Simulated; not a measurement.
# Ge4Pd4Sm4, PBE: a self-consistent calculation at fixed positions

Program: an electronic-structure code (development build), plane waves with its own PAW datasets. The cell is a known structure type with other elements put in, at an estimated volume. It was generated, and needn't be a real material.

## Input

Lengths are in Å, energies in eV and positions fractional. Keys for the starting density, mixing and convergence are left out.

```yaml
crystal:
  lattice:
    - [7.019163, 0.0, 0.0]
    - [0.0, 4.442435, 0.0]
    - [0.0, 0.0, 7.613276]
  atoms:
    - { symbol: Ge, position: [0.301, 0.25, 0.41] }
    - { symbol: Ge, position: [0.199, 0.75, 0.91] }
    - { symbol: Ge, position: [0.801, 0.25, 0.09] }
    - { symbol: Ge, position: [0.699, 0.75, 0.59] }
    - { symbol: Pd, position: [0.199, 0.25, 0.09] }
    - { symbol: Pd, position: [0.301, 0.75, 0.59] }
    - { symbol: Pd, position: [0.699, 0.25, 0.41] }
    - { symbol: Pd, position: [0.801, 0.75, 0.91] }
    - { symbol: Sm, position: [0.0, 0.25, 0.7] }
    - { symbol: Sm, position: [0.5, 0.75, 0.2] }
    - { symbol: Sm, position: [0.5, 0.25, 0.8] }
    - { symbol: Sm, position: [0.0, 0.75, 0.3] }
kpoints:
  mp_grid: { grid: [3, 4, 3], shift: [0.0, 0.0, 0.5] }
magnetization:
  spin_polarized: false
scf:
  occupations: { method: fermi_dirac }
  lower_state_search: "off"
hamiltonian:
  pseudopotentials: { kind: paw }
  xc: pbe
basis:
  ecutwfc: 420
```

## Result

- Free energy: -78042.5370 eV per cell, -6503.5448 eV per atom (its zero depends on the PAW datasets)
- Energy extrapolated to zero smearing: -78041.0544 eV per cell
- Valence electrons: 192
- k-points at the start of the run: 12
- Spin: not polarised

Electrons near each atom are the smooth valence density's integral over a sphere (radii in Å: Ge 1.40, Pd 1.40, Sm 1.40). The spheres may overlap, only waves up to 11 Å⁻¹ are summed, and the values aren't ionic charges.

| Atom | Electrons |
|---|---|
| Ge 1 | 13.09 |
| Ge 2 | 13.09 |
| Ge 3 | 13.09 |
| Ge 4 | 13.09 |
| Pd 5 | 17.41 |
| Pd 6 | 17.41 |
| Pd 7 | 17.41 |
| Pd 8 | 17.41 |
| Sm 9 | 13.77 |
| Sm 10 | 13.77 |
| Sm 11 | 13.77 |
| Sm 12 | 13.77 |

Long-wave Fourier components of the smooth valence density, as its integral over the cell times exp(-iG·r), in electrons:

| h k l | d, Å | Re | Im |
|---|---|---|---|
| 1 0 1 | 5.161 | 13.7 | 0.00 |
| 1 0 -1 | 5.161 | 13.7 | 0.00 |
| 0 1 1 | 3.837 | -12.5 | 0.00 |
| 0 1 -1 | 3.837 | 12.5 | 0.00 |
| 0 0 2 | 3.807 | 7.58 | 0.00 |
| 2 0 0 | 3.510 | -35.7 | 0.00 |
| 1 1 1 | 3.367 | -7.57 | 0.00 |
| 1 1 -1 | 3.367 | -7.57 | 0.00 |
| 1 -1 1 | 3.367 | 7.57 | 0.00 |
| 1 -1 -1 | 3.367 | 7.57 | 0.00 |
| 1 0 2 | 3.346 | -8.09 | 0.00 |
| 1 0 -2 | 3.346 | 8.09 | 0.00 |
| 2 0 1 | 3.187 | -2.74 | 0.00 |
| 2 0 -1 | 3.187 | 2.74 | 0.00 |

This state isn't known to be the ground state.
